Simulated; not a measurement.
# Rh4Na4O8, r2SCAN: a self-consistent calculation at fixed positions

Program: an electronic-structure code (development build), plane waves with its own PAW datasets. The cell is a known structure type with other elements put in, at an estimated volume. It was generated, and needn't be a real material.

## Input

Lengths are in Å, energies in eV and positions fractional. Keys for the starting density, mixing and convergence are left out.

```yaml
crystal:
  lattice:
    - [5.720776, 0.0, 0.0]
    - [0.0, 7.197365, 0.0]
    - [0.0, 0.0, 5.423239]
  atoms:
    - { symbol: Rh, position: [0.062, 0.13, 0.0] }
    - { symbol: Rh, position: [0.938, 0.87, 0.5] }
    - { symbol: Rh, position: [0.438, 0.63, 0.5] }
    - { symbol: Rh, position: [0.562, 0.37, 0.0] }
    - { symbol: Na, position: [0.416, 0.151, 0.489] }
    - { symbol: Na, position: [0.584, 0.849, 0.989] }
    - { symbol: Na, position: [0.084, 0.651, 0.989] }
    - { symbol: Na, position: [0.916, 0.349, 0.489] }
    - { symbol: O, position: [0.043, 0.084, 0.339] }
    - { symbol: O, position: [0.957, 0.916, 0.839] }
    - { symbol: O, position: [0.457, 0.584, 0.839] }
    - { symbol: O, position: [0.543, 0.416, 0.339] }
    - { symbol: O, position: [0.38, 0.153, 0.927] }
    - { symbol: O, position: [0.62, 0.847, 0.427] }
    - { symbol: O, position: [0.12, 0.653, 0.427] }
    - { symbol: O, position: [0.88, 0.347, 0.927] }
kpoints:
  mp_grid: { grid: [3, 3, 4], shift: [0.0, 0.0, 0.5] }
magnetization:
  spin_polarized: false
scf:
  occupations: { method: gaussian, width: 0.0433 }
  lower_state_search: "off"
hamiltonian:
  pseudopotentials: { kind: paw }
  xc: r2scan
basis:
  ecutwfc: 500
```

## Result

- Free energy: -36154.7059 eV per cell, -2259.6691 eV per atom (its zero depends on the PAW datasets)
- Energy extrapolated to zero smearing: -36154.6982 eV per cell
- Valence electrons: 152
- k-points at the start of the run: 8
- Spin: not polarised

Electrons near each atom are the smooth valence density's integral over a sphere (radii in Å: Rh 1.40, Na 1.40, O 0.95). The spheres may overlap, only waves up to 11 Å⁻¹ are summed, and the values aren't ionic charges.

| Atom | Electrons |
|---|---|
| Rh 1 | 17.11 |
| Rh 2 | 17.11 |
| Rh 3 | 17.11 |
| Rh 4 | 17.11 |
| Na 5 | 8.40 |
| Na 6 | 8.40 |
| Na 7 | 8.40 |
| Na 8 | 8.40 |
| O 9 | 5.79 |
| O 10 | 5.79 |
| O 11 | 5.79 |
| O 12 | 5.79 |
| O 13 | 5.73 |
| O 14 | 5.73 |
| O 15 | 5.73 |
| O 16 | 5.73 |

Long-wave Fourier components of the smooth valence density, as the integral over the cell of the density times exp(-iG·r), in electrons:

| h k l | d, Å | Re | Im |
|---|---|---|---|
| 1 1 0 | 4.478 | 27.6 | 0.00 |
| 1 -1 0 | 4.478 | 27.6 | 0.00 |
| 0 1 1 | 4.331 | -3.11 | -24.1 |
| 0 1 -1 | 4.331 | 3.11 | -24.1 |
| 0 2 0 | 3.599 | -9.18 | 0.00 |
| 1 1 1 | 3.453 | -1.02 | -8.33 |
| 1 1 -1 | 3.453 | 1.02 | -8.33 |
| 1 -1 1 | 3.453 | -1.02 | -8.33 |
| 1 -1 -1 | 3.453 | 1.02 | -8.33 |
| 1 2 0 | 3.046 | -45.1 | 0.00 |
| 1 -2 0 | 3.046 | 45.1 | 0.00 |
| 2 0 0 | 2.860 | 58.0 | 0.00 |
| 0 0 2 | 2.712 | 66.8 | 32.1 |
| 2 1 0 | 2.658 | 7.71 | 0.00 |

This state isn't known to be the ground state.
